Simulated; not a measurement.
# NiCr2Se4, PBE with spin-orbit coupling: a self-consistent calculation at fixed positions

Program: an electronic-structure code (development build), plane waves with its own PAW datasets. The cell is a known structure type with other elements put in, then strained and with its atoms displaced. It was generated, and needn't be a real material.

## Input

Lengths are in Å, energies in eV and positions fractional. Keys for the starting density, mixing and convergence are left out.

```yaml
crystal:
  lattice:
    - [-0.002343, 3.634604, -0.000901]
    - [6.31895, -0.00407, 0.002423]
    - [-3.054336, 1.820734, -5.919664]
  atoms:
    - { symbol: Ni, position: [0.470889, 0.512352, 0.997023], spin: 2, spin_axis: [-0.4423, 0.26366, -0.85723] }
    - { symbol: Cr, position: [0.197177, 0.783797, 0.503292], spin: 3, spin_axis: [-0.4423, 0.26366, -0.85723] }
    - { symbol: Cr, position: [0.760587, 0.21895, 0.4561], spin: 3, spin_axis: [-0.4423, 0.26366, -0.85723] }
    - { symbol: Se, position: [0.857498, 0.516177, 0.288444] }
    - { symbol: Se, position: [0.175147, 0.518515, 0.704643] }
    - { symbol: Se, position: [0.386688, 0.920362, 0.234797] }
    - { symbol: Se, position: [0.665436, 0.070183, 0.75382] }
kpoints:
  mp_grid: { grid: [5, 3, 3], shift: [0.0, 0.0, 0.5] }
magnetization:
  noncollinear: true
  spin_orbit: true
scf:
  occupations: { method: methfessel_paxton, width: 0.1281 }
hamiltonian:
  pseudopotentials: { kind: paw_fr }
  xc: pbe
basis:
  ecutwfc: 420
```

## Result

- Free energy: -34474.8896 eV per cell, -4924.9842 eV per atom (its zero depends on the PAW datasets)
- Energy extrapolated to zero smearing: -34474.8893 eV per cell
- Valence electrons: 110
- k-points at the start of the run: 45
- Spin: spinor wavefunctions
- Total spin moment of the cell: about (-3.1, 0.2, -3.3) μB

Electrons near each atom are the smooth valence density's integral over a sphere (radii in Å: Ni 1.38, Cr 1.40, Se 1.40). The spheres may overlap, only waves up to 11 Å⁻¹ are summed, and the values aren't ionic charges. The spin moments are the program's own, under a smooth weight round each atom that overlaps its neighbours', so an atom can show some of a neighbour's spin and they needn't add up to the total.

| Atom | Electrons | Spin moment (x, y, z), μB |
|---|---|---|
| Ni 1 | 17.47 | 0.44, 0.01, 0.48 |
| Cr 2 | 13.57 | -1.56, 0.10, -1.71 |
| Cr 3 | 13.25 | -1.82, 0.06, -1.92 |
| Se 4 | 15.17 | 0.04, 0.00, 0.05 |
| Se 5 | 15.04 | 0.07, 0.00, 0.07 |
| Se 6 | 15.24 | 0.04, 0.00, 0.04 |
| Se 7 | 15.08 | 0.05, 0.00, 0.05 |

Long-wave Fourier components of the smooth valence density, as its integral over the cell times exp(-iG·r), in electrons:

| h k l | d, Å | Re | Im |
|---|---|---|---|
| 0 0 1 | 5.918 | -13.4 | -2.87 |
| 0 1 0 | 5.615 | -14.3 | 5.06 |
| 0 1 -1 | 5.533 | -21.4 | 0.83 |
| 1 0 1 | 3.475 | -18.3 | -2.02 |
| 1 0 0 | 3.474 | -12.4 | -0.99 |
| 0 1 1 | 3.373 | -3.46 | 0.27 |
| 0 1 -2 | 3.320 | -17.8 | -0.01 |
| 0 2 -1 | 3.159 | 8.83 | -4.07 |
| 1 -1 1 | 3.152 | 6.50 | 10.0 |
| 1 1 0 | 3.149 | 16.3 | 7.06 |
| 0 0 2 | 2.959 | -9.23 | 2.66 |
| 0 2 0 | 2.807 | 29.1 | -5.51 |
| 1 -1 0 | 2.792 | -33.6 | 4.63 |
| 1 1 1 | 2.790 | -38.1 | 1.83 |

This state isn't known to be the ground state.
